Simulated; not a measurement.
# K3P4Mn4, a composed functional +U: a self-consistent calculation at fixed positions

Program: an electronic-structure code (development build), plane waves with its own PAW datasets. The cell is a crystal's, with a point defect. It was generated, and needn't be a real material.

## Input

Lengths are in Å, energies in eV and positions fractional. Keys for the starting density, mixing and convergence are left out.

```yaml
crystal:
  lattice:
    - [8.402532, 0.095117, 0.031253]
    - [0.047558, 4.122217, -0.034809]
    - [0.028106, -0.062607, 7.875703]
  atoms:
    - { symbol: K, position: [0.955414, 0.514561, 0.630239] }
    - { symbol: K, position: [0.525252, 0.470156, 0.600373] }
    - { symbol: K, position: [0.764758, 0.928753, 0.341221] }
    - { symbol: P, position: [0.030025, 0.493785, 0.171404] }
    - { symbol: P, position: [0.504017, 0.559996, 0.186781] }
    - { symbol: P, position: [0.23808, 0.012831, 0.80562] }
    - { symbol: P, position: [0.722879, 0.956664, 0.809717] }
    - { symbol: Mn, position: [0.988486, 0.977961, 0.984247] }
    - { symbol: Mn, position: [0.467908, 0.012362, 0.011929] }
    - { symbol: Mn, position: [0.230087, 0.499833, 0.005044] }
    - { symbol: Mn, position: [0.756066, 0.45965, 0.976159] }
kpoints:
  mp_grid: { grid: [2, 5, 3], shift: [0.5, 0.0, 0.0] }
magnetization:
  spin_polarized: false
scf:
  occupations: { method: gaussian, width: 0.2538 }
  lower_state_search: "off"
hamiltonian:
  pseudopotentials: { kind: paw }
  xc: { exchange: pbe, correlation: none }
  hubbard:
    projectors: all-electron-ortho-atomic
    sites: [{ species: Mn, l: d, u: 3.15, j: 0.45 }]
total_charge: -1
basis:
  ecutwfc: 420
```

## Result

- Free energy: -22961.1918 eV per cell, -2087.3811 eV per atom (its zero depends on the PAW datasets)
- Energy extrapolated to zero smearing: -22961.1037 eV per cell
- Valence electrons: 108
- k-points at the start of the run: 15
- Spin: not polarised

Electrons near each atom are the smooth valence density's integral over a sphere (radii in Å: K 1.40, P 1.39, Mn 1.40). The spheres may overlap, only waves up to 11 Å⁻¹ are summed, and the values aren't ionic charges.

| Atom | Electrons |
|---|---|
| K 1 | 7.90 |
| K 2 | 7.88 |
| K 3 | 7.92 |
| P 4 | 4.68 |
| P 5 | 4.48 |
| P 6 | 4.46 |
| P 7 | 4.60 |
| Mn 8 | 14.32 |
| Mn 9 | 14.29 |
| Mn 10 | 14.52 |
| Mn 11 | 14.29 |

Eigenvalues of the Hubbard occupation matrices (for one spin):

- Mn 8 3d: 0.21 0.28 0.75 0.83 0.89
- Mn 9 3d: 0.21 0.28 0.68 0.86 0.92
- Mn 10 3d: 0.24 0.40 0.65 0.79 0.89
- Mn 11 3d: 0.18 0.23 0.76 0.88 0.91

Long-wave Fourier components of the smooth valence density, as its integral over the cell times exp(-iG·r), in electrons:

| h k l | d, Å | Re | Im |
|---|---|---|---|
| 1 0 0 | 8.401 | 2.57 | 9.06 |
| 0 0 1 | 7.875 | 46.8 | 6.18 |
| 1 0 1 | 5.767 | 3.98 | -5.62 |
| 1 0 -1 | 5.724 | 2.55 | -10.7 |
| 2 0 0 | 4.200 | 4.40 | 4.27 |
| 0 1 0 | 4.121 | -6.42 | 1.43 |
| 0 0 2 | 3.937 | 37.4 | -3.67 |
| 1 1 0 | 3.734 | -2.53 | 4.97 |
| 2 0 1 | 3.718 | -5.15 | 3.41 |
| 2 0 -1 | 3.695 | -4.84 | 0.66 |
| 0 1 -1 | 3.676 | 2.71 | 1.16 |
| 1 -1 0 | 3.667 | -0.68 | -1.16 |
| 0 1 1 | 3.627 | 8.53 | -6.37 |
| 1 0 2 | 3.576 | -7.46 | 0.11 |

This state isn't known to be the ground state.
